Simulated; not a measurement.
# Sr4Pt8, PBE: a self-consistent calculation at fixed positions

Program: an electronic-structure code (development build), plane waves with its own PAW datasets. The cell is a known structure type with other elements put in, at an estimated volume. It was generated, and needn't be a real material.

## Input

Lengths are in Å, energies in eV and positions fractional. Keys for the starting density, mixing and convergence are left out.

```yaml
crystal:
  lattice:
    - [10.039225, 0.0, 0.0]
    - [0.0, 4.006569, 0.0]
    - [0.0, 0.0, 6.827455]
  atoms:
    - { symbol: Sr, position: [0.17, 0.25, 0.13] }
    - { symbol: Sr, position: [0.33, 0.75, 0.63] }
    - { symbol: Sr, position: [0.67, 0.25, 0.37] }
    - { symbol: Sr, position: [0.83, 0.75, 0.87] }
    - { symbol: Pt, position: [0.392, 0.25, 0.377] }
    - { symbol: Pt, position: [0.108, 0.75, 0.877] }
    - { symbol: Pt, position: [0.892, 0.25, 0.123] }
    - { symbol: Pt, position: [0.608, 0.75, 0.623] }
    - { symbol: Pt, position: [0.38, 0.25, 0.883] }
    - { symbol: Pt, position: [0.12, 0.75, 0.383] }
    - { symbol: Pt, position: [0.88, 0.25, 0.617] }
    - { symbol: Pt, position: [0.62, 0.75, 0.117] }
kpoints:
  mp_grid: { grid: [2, 5, 3], shift: [0.0, 0.0, 0.5] }
magnetization:
  spin_polarized: false
scf:
  occupations: { method: fermi_dirac, width: 0.0977 }
  lower_state_search: "off"
hamiltonian:
  pseudopotentials: { kind: paw }
  xc: pbe
basis:
  ecutwfc: 420
```

## Result

- Free energy: -114351.9755 eV per cell, -9529.3313 eV per atom (its zero depends on the PAW datasets)
- Energy extrapolated to zero smearing: -114351.8795 eV per cell
- Valence electrons: 184
- k-points at the start of the run: 12
- Spin: not polarised

Electrons near each atom are the smooth valence density's integral over a sphere (radii in Å: Sr 1.40, Pt 1.40). The spheres may overlap, only waves up to 11 Å⁻¹ are summed, and the values aren't ionic charges.

| Atom | Electrons |
|---|---|
| Sr 1 | 8.55 |
| Sr 2 | 8.55 |
| Sr 3 | 8.55 |
| Sr 4 | 8.55 |
| Pt 5 | 16.88 |
| Pt 6 | 16.88 |
| Pt 7 | 16.88 |
| Pt 8 | 16.88 |
| Pt 9 | 16.82 |
| Pt 10 | 16.82 |
| Pt 11 | 16.82 |
| Pt 12 | 16.82 |

Long-wave Fourier components of the smooth valence density, as its integral over the cell times exp(-iG·r), in electrons:

| h k l | d, Å | Re | Im |
|---|---|---|---|
| 1 0 1 | 5.646 | 11.3 | 0.00 |
| 1 0 -1 | 5.646 | 11.3 | 0.00 |
| 2 0 0 | 5.020 | 0.71 | 0.00 |
| 2 0 1 | 4.044 | -14.8 | 0.00 |
| 2 0 -1 | 4.044 | 14.8 | 0.00 |
| 0 1 1 | 3.455 | -17.1 | 0.00 |
| 0 1 -1 | 3.455 | 17.1 | 0.00 |
| 0 0 2 | 3.414 | 4.75 | 0.00 |
| 1 1 1 | 3.267 | -15.0 | 0.00 |
| 1 1 -1 | 3.267 | -15.0 | 0.00 |
| 1 -1 1 | 3.267 | 15.0 | 0.00 |
| 1 -1 -1 | 3.267 | 15.0 | 0.00 |
| 1 0 2 | 3.232 | 43.1 | 0.00 |
| 1 0 -2 | 3.232 | -43.1 | 0.00 |

This state isn't known to be the ground state.
